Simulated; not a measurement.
# SnTl2Rb6, ωPBEh: a self-consistent calculation at fixed positions

Program: an electronic-structure code (development build), plane waves with its own PAW datasets. The cell is a known structure type with other elements put in, at an estimated volume. It was generated, and needn't be a real material.

## Input

Lengths are in Å, energies in eV and positions fractional. Keys for the starting density, mixing and convergence are left out.

```yaml
crystal:
  lattice:
    - [0.0, 5.68949, 5.68949]
    - [5.68949, 0.0, 5.68949]
    - [5.68949, 5.68949, 0.0]
  atoms:
    - { symbol: Sn, position: [0.0, 0.0, 0.0] }
    - { symbol: Tl, position: [0.25, 0.25, 0.25] }
    - { symbol: Tl, position: [0.75, 0.75, 0.75] }
    - { symbol: Rb, position: [0.76, 0.24, 0.24] }
    - { symbol: Rb, position: [0.24, 0.76, 0.24] }
    - { symbol: Rb, position: [0.24, 0.76, 0.76] }
    - { symbol: Rb, position: [0.76, 0.24, 0.76] }
    - { symbol: Rb, position: [0.24, 0.24, 0.76] }
    - { symbol: Rb, position: [0.76, 0.76, 0.24] }
kpoints:
  mp_grid: { grid: [2, 2, 2], shift: [0, 0, 0] }
magnetization:
  spin_polarized: false
scf:
  occupations: { method: gaussian, width: 0.0203 }
hamiltonian:
  pseudopotentials: { kind: paw }
  xc: wpbeh
basis:
  ecutwfc: 420
```

## Result

The hybrid ran on the mesh above. Its free energy and density were then corrected to a 3×3×3 mesh, by adding the change that a PBE run showed between the two meshes.

- Free energy: -48502.0362 eV per cell, -5389.1151 eV per atom (its zero depends on the PAW datasets)
- Valence electrons: 94
- k-points at the start of the run: 3
- Spin: not polarised

Electrons near each atom are the smooth valence density's integral over a sphere (radii in Å: Sn 1.40, Tl 1.40, Rb 1.40). The spheres may overlap, only waves up to 11 Å⁻¹ are summed, and the values aren't ionic charges.

| Atom | Electrons |
|---|---|
| Sn 1 | 12.74 |
| Tl 2 | 11.21 |
| Tl 3 | 11.21 |
| Rb 4 | 7.56 |
| Rb 5 | 7.56 |
| Rb 6 | 7.56 |
| Rb 7 | 7.56 |
| Rb 8 | 7.56 |
| Rb 9 | 7.56 |

Long-wave Fourier components of the smooth valence density, as its integral over the cell times exp(-iG·r), in electrons:

| h k l | d, Å | Re | Im |
|---|---|---|---|
| 0 0 1 | 6.570 | 15.3 | 0.00 |
| 0 1 0 | 6.570 | 15.3 | 0.00 |
| 1 0 0 | 6.570 | 15.3 | 0.00 |
| 1 1 1 | 6.570 | 15.3 | 0.00 |
| 0 1 1 | 5.689 | 4.39 | 0.00 |
| 1 0 1 | 5.689 | 4.39 | 0.00 |
| 1 1 0 | 5.689 | 4.39 | 0.00 |
| 0 1 -1 | 4.023 | 17.0 | 0.00 |
| 1 0 -1 | 4.023 | 17.0 | 0.00 |
| 1 1 2 | 4.023 | 17.0 | 0.00 |
| 1 2 1 | 4.023 | 17.0 | 0.00 |
| 1 -1 0 | 4.023 | 17.0 | 0.00 |
| 2 1 1 | 4.023 | 17.0 | 0.00 |
| 0 1 2 | 3.431 | 8.58 | 0.00 |

This state isn't known to be the ground state.
